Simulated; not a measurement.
# Rb4Br4Nb2, PBE: a self-consistent calculation at fixed positions

Program: an electronic-structure code (development build), plane waves with its own PAW datasets. The cell is a known structure type with other elements put in, at an estimated volume. It was generated, and needn't be a real material.

## Input

Lengths are in Å, energies in eV and positions fractional. Keys for the starting density, mixing and convergence are left out.

```yaml
crystal:
  lattice:
    - [0.0, 0.0, 6.846282]
    - [7.656505, 0.0, 0.0]
    - [3.828253, 7.139441, -3.423141]
  atoms:
    - { symbol: Rb, position: [0.14753, 0.19177, 0.29506] }
    - { symbol: Rb, position: [0.85247, 0.80823, 0.70494] }
    - { symbol: Rb, position: [0.35247, 0.48683, 0.70494] }
    - { symbol: Rb, position: [0.64753, 0.51317, 0.29506] }
    - { symbol: Br, position: [0.89752, 0.29268, 0.79504] }
    - { symbol: Br, position: [0.10248, 0.70732, 0.20496] }
    - { symbol: Br, position: [0.60248, 0.08772, 0.20496] }
    - { symbol: Br, position: [0.39752, 0.91228, 0.79504] }
    - { symbol: Nb, position: [0.25, 0.0, 0.0] }
    - { symbol: Nb, position: [0.75, 0.0, 0.0] }
kpoints:
  mp_grid: { grid: [3, 3, 3], shift: [0.0, 0.0, 0.0] }
magnetization:
  spin_polarized: false
scf:
  occupations: { method: fermi_dirac, width: 0.0111 }
  lower_state_search: "off"
hamiltonian:
  pseudopotentials: { kind: paw }
  xc: pbe
basis:
  ecutwfc: 420
```

## Result

- Free energy: -33308.9722 eV per cell, -3330.8972 eV per atom (its zero depends on the PAW datasets)
- Energy extrapolated to zero smearing: -33308.9712 eV per cell
- Valence electrons: 90
- k-points at the start of the run: 8
- Spin: not polarised

Electrons near each atom are the smooth valence density's integral over a sphere (radii in Å: Rb 1.40, Br 1.40, Nb 1.40). The spheres may overlap, only waves up to 11 Å⁻¹ are summed, and the values aren't ionic charges.

| Atom | Electrons |
|---|---|
| Rb 1 | 7.46 |
| Rb 2 | 7.46 |
| Rb 3 | 7.46 |
| Rb 4 | 7.46 |
| Br 5 | 6.14 |
| Br 6 | 6.14 |
| Br 7 | 6.14 |
| Br 8 | 6.14 |
| Nb 9 | 11.26 |
| Nb 10 | 11.26 |

Long-wave Fourier components of the smooth valence density, as its integral over the cell times exp(-iG·r), in electrons:

| h k l | d, Å | Re | Im |
|---|---|---|---|
| 0 0 1 | 7.139 | 21.3 | 0.00 |
| 0 1 0 | 6.748 | 20.1 | 0.00 |
| 0 1 1 | 6.748 | 20.1 | 0.00 |
| 1 1 1 | 4.152 | -2.85 | 0.00 |
| 1 1 -1 | 4.152 | 2.85 | 0.00 |
| 1 -1 0 | 4.152 | 2.85 | 0.00 |
| 1 -1 -2 | 4.152 | -2.85 | 0.00 |
| 0 1 2 | 4.042 | 26.6 | 0.00 |
| 0 1 -1 | 4.042 | 26.6 | 0.00 |
| 0 2 1 | 3.828 | -4.29 | 0.00 |
| 0 0 2 | 3.570 | -13.6 | 0.00 |
| 2 0 -1 | 3.423 | 18.1 | 0.00 |
| 0 2 0 | 3.374 | 14.7 | 0.00 |
| 0 2 2 | 3.374 | 14.7 | 0.00 |

This state isn't known to be the ground state.
